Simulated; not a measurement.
# IrHo, PBE: a self-consistent calculation at fixed positions

Program: an electronic-structure code (development build), plane waves with its own PAW datasets. The cell matches entry 2310186 of the Crystallography Open Database, at 0.980 times its volume per atom.

## Input

Lengths are in Å, energies in eV and positions fractional. Keys for the starting density, mixing and convergence are left out.

```yaml
crystal:
  lattice:
    - [3.35981348, 0.0, 0.0]
    - [0.0, 3.35981348, 0.0]
    - [0.0, 0.0, 3.35981348]
  atoms:
    - { symbol: Ir, position: [0.5, 0.5, 0.5], spin: 1.0 }
    - { symbol: Ho, position: [0.0, 0.0, 0.0], spin: -4.0 }
kpoints:
  mp_grid: { grid: [5, 5, 5], shift: [0.5, 0.5, 0.5] }
magnetization:
  spin_polarized: true
scf:
  occupations: { method: cold, width: 0.1614 }
hamiltonian:
  pseudopotentials: { kind: paw }
  xc: pbe
basis:
  ecutwfc: 420
```

## Result

- Free energy: -23255.6418 eV per cell, -11627.8209 eV per atom (its zero depends on the PAW datasets)
- Energy extrapolated to zero smearing: -23255.6399 eV per cell
- Valence electrons: 38
- k-points at the start of the run: 63 (the crystal's symmetry wasn't imposed)
- Spin: collinear
- Total spin moment of the cell: about -3.7 μB

Electrons near each atom are the smooth valence density's integral over a sphere (radii in Å: Ir 1.40, Ho 1.40). The spheres may overlap, only waves up to 11 Å⁻¹ are summed, and the values aren't ionic charges. The spin moments are the program's own, from other spheres that don't overlap.

| Atom | Electrons | Spin moment, μB |
|---|---|---|
| Ir 1 | 15.97 | 0.10 |
| Ho 2 | 19.11 | -3.79 |

Long-wave Fourier components of the smooth valence density, as its integral over the cell times exp(-iG·r), in electrons:

| h k l | d, Å | Re | Im |
|---|---|---|---|
| 0 0 1 | 3.360 | 3.46 | 0.00 |
| 0 1 0 | 3.360 | 3.46 | 0.00 |
| 1 0 0 | 3.360 | 3.46 | 0.00 |
| 0 1 1 | 2.376 | 18.7 | 0.00 |
| 0 1 -1 | 2.376 | 18.7 | 0.00 |
| 1 0 1 | 2.376 | 18.7 | 0.00 |
| 1 0 -1 | 2.376 | 18.7 | 0.00 |
| 1 1 0 | 2.376 | 18.7 | 0.00 |
| 1 -1 0 | 2.376 | 18.7 | 0.00 |
| 1 1 1 | 1.940 | 3.65 | 0.00 |
| 1 1 -1 | 1.940 | 3.65 | 0.00 |
| 1 -1 1 | 1.940 | 3.65 | 0.00 |
| 1 -1 -1 | 1.940 | 3.65 | 0.00 |
| 0 0 2 | 1.680 | 11.1 | 0.00 |

This state isn't known to be the ground state. An open f shell has many self-consistent states, and a run often ends in a higher one.
